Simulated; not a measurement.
# Fe4Si2O8, PBE: a self-consistent calculation at fixed positions

Program: an electronic-structure code (development build), plane waves with its own PAW datasets. The cell is a slab in vacuum. It was generated, and needn't be a real material.

## Input

Lengths are in Å, energies in eV and positions fractional. Keys for the starting density, mixing and convergence are left out.

```yaml
crystal:
  lattice:
    - [8.247877, 0.0, 0.0]
    - [-0.056225, -5.870749, 0.0]
    - [0.0, 0.0, 12.179628]
  atoms:
    - { symbol: Fe, position: [0.741395, 0.366166, 0.060637] }
    - { symbol: Fe, position: [0.990238, 0.621762, 0.174097] }
    - { symbol: Fe, position: [0.489143, 0.124934, 0.170052] }
    - { symbol: Fe, position: [0.742228, 0.869592, 0.055817] }
    - { symbol: Si, position: [0.112506, 0.114654, 0.057559] }
    - { symbol: Si, position: [0.361014, 0.613788, 0.056387] }
    - { symbol: O, position: [0.479731, 0.846879, 0.055159] }
    - { symbol: O, position: [0.230902, 0.113331, 0.168561] }
    - { symbol: O, position: [0.252967, 0.614461, 0.165063] }
    - { symbol: O, position: [0.004008, 0.343089, 0.053264] }
    - { symbol: O, position: [0.752793, 0.118748, 0.18082] }
    - { symbol: O, position: [0.98792, 0.882589, 0.052016] }
    - { symbol: O, position: [0.483054, 0.388621, 0.059354] }
    - { symbol: O, position: [0.733189, 0.613287, 0.181697] }
kpoints:
  mp_grid: { grid: [3, 3, 1], shift: [0.5, 0.0, 0.0] }
magnetization:
  spin_polarized: false
scf:
  occupations: { method: fermi_dirac }
  lower_state_search: "off"
hamiltonian:
  pseudopotentials: { kind: paw }
  xc: pbe
basis:
  ecutwfc: 420
```

## Result

- Free energy: -23719.4679 eV per cell, -1694.2477 eV per atom (its zero depends on the PAW datasets)
- Energy extrapolated to zero smearing: -23718.9848 eV per cell
- Valence electrons: 120
- k-points at the start of the run: 5
- Spin: not polarised

Electrons near each atom are the smooth valence density's integral over a sphere (radii in Å: Fe 1.40, Si 1.40, O 0.95). The spheres may overlap, only waves up to 11 Å⁻¹ are summed, and the values aren't ionic charges.

| Atom | Electrons |
|---|---|
| Fe 1 | 15.36 |
| Fe 2 | 15.11 |
| Fe 3 | 15.18 |
| Fe 4 | 15.35 |
| Si 5 | 5.56 |
| Si 6 | 5.77 |
| O 7 | 5.68 |
| O 8 | 5.64 |
| O 9 | 5.70 |
| O 10 | 5.72 |
| O 11 | 5.42 |
| O 12 | 5.69 |
| O 13 | 5.70 |
| O 14 | 5.42 |

Long-wave Fourier components of the smooth valence density, as the integral over the cell of the density times exp(-iG·r), in electrons:

| h k l | d, Å | Re | Im |
|---|---|---|---|
| 0 0 1 | 12.180 | 83.6 | -70.3 |
| 1 0 0 | 8.248 | -1.04 | 24.3 |
| 1 0 1 | 6.829 | 7.87 | 22.0 |
| 1 0 -1 | 6.829 | -10.2 | 21.0 |
| 0 0 2 | 6.090 | 13.9 | -79.7 |
| 0 1 0 | 5.871 | -0.13 | -0.44 |
| 0 1 1 | 5.288 | -0.29 | 0.43 |
| 0 1 -1 | 5.288 | 0.97 | -0.96 |
| 1 0 2 | 4.899 | 13.3 | 17.2 |
| 1 0 -2 | 4.899 | -15.3 | 14.2 |
| 1 -1 0 | 4.805 | -13.1 | -14.8 |
| 1 1 0 | 4.761 | -14.8 | 13.8 |
| 1 -1 1 | 4.469 | -19.9 | 8.92 |
| 1 -1 -1 | 4.469 | 11.2 | -18.3 |

This state isn't known to be the ground state. Spin polarisation was switched off, and a magnetic state may lie much lower.
